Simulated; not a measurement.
# BaMg2Si2, a composed functional: a self-consistent calculation at fixed positions

Program: an electronic-structure code (development build), plane waves with its own PAW datasets. The cell matches entry 7222654 of the Crystallography Open Database, at 1.015 times its volume per atom.

## Input

Lengths are in Å, energies in eV and positions fractional. Keys for the starting density, mixing and convergence are left out.

```yaml
crystal:
  lattice:
    - [0.0, 4.673558, 0.0]
    - [4.673558, 0.0, 0.0]
    - [2.336779, 2.336779, -5.573092]
  atoms:
    - { symbol: Ba, position: [0.0, 0.0, 0.0] }
    - { symbol: Mg, position: [0.75, 0.25, 0.5] }
    - { symbol: Mg, position: [0.25, 0.75, 0.5] }
    - { symbol: Si, position: [0.388, 0.388, 0.224] }
    - { symbol: Si, position: [0.612, 0.612, 0.776] }
kpoints:
  mp_grid: { grid: [3, 3, 2], shift: [0, 0, 0] }
magnetization:
  spin_polarized: false
scf:
  occupations: { method: fermi_dirac }
hamiltonian:
  pseudopotentials: { kind: paw }
  xc:
    exchange: pbe
    correlation: pbe
    exx: { coeff: 0.429, omega: 0.169 }
basis:
  ecutwfc: 420
```

## Result

The hybrid ran on the mesh above. Its free energy and density were then corrected to a 4×4×3 mesh, by adding the change that a PBE run showed between the two meshes.

- Free energy: -11081.7427 eV per cell, -2216.3485 eV per atom (its zero depends on the PAW datasets)
- Valence electrons: 38
- k-points at the start of the run: 8
- Spin: not polarised

Electrons near each atom are the smooth valence density's integral over a sphere (radii in Å: Ba 1.40, Mg 1.40, Si 1.40). The spheres may overlap, only waves up to 11 Å⁻¹ are summed, and the values aren't ionic charges.

| Atom | Electrons |
|---|---|
| Ba 1 | 7.36 |
| Mg 2 | 8.94 |
| Mg 3 | 8.94 |
| Si 4 | 3.24 |
| Si 5 | 3.24 |

Long-wave Fourier components of the smooth valence density, as its integral over the cell times exp(-iG·r), in electrons:

| h k l | d, Å | Re | Im |
|---|---|---|---|
| 0 0 1 | 5.573 | -9.63 | 0.00 |
| 0 1 0 | 4.310 | 2.15 | 0.00 |
| 0 1 1 | 4.310 | 2.13 | 0.00 |
| 1 0 0 | 4.310 | 2.15 | 0.00 |
| 1 0 1 | 4.310 | 2.13 | 0.00 |
| 1 1 1 | 3.305 | -8.11 | 0.00 |
| 1 -1 0 | 3.305 | -8.12 | 0.00 |
| 0 1 2 | 2.908 | 4.45 | 0.00 |
| 0 1 -1 | 2.908 | 4.44 | 0.00 |
| 1 0 2 | 2.908 | 4.45 | 0.00 |
| 1 0 -1 | 2.908 | 4.44 | 0.00 |
| 1 1 0 | 2.842 | 17.2 | 0.00 |
| 1 1 2 | 2.842 | 17.2 | 0.00 |
| 1 -1 1 | 2.842 | 17.2 | 0.00 |

This state isn't known to be the ground state.
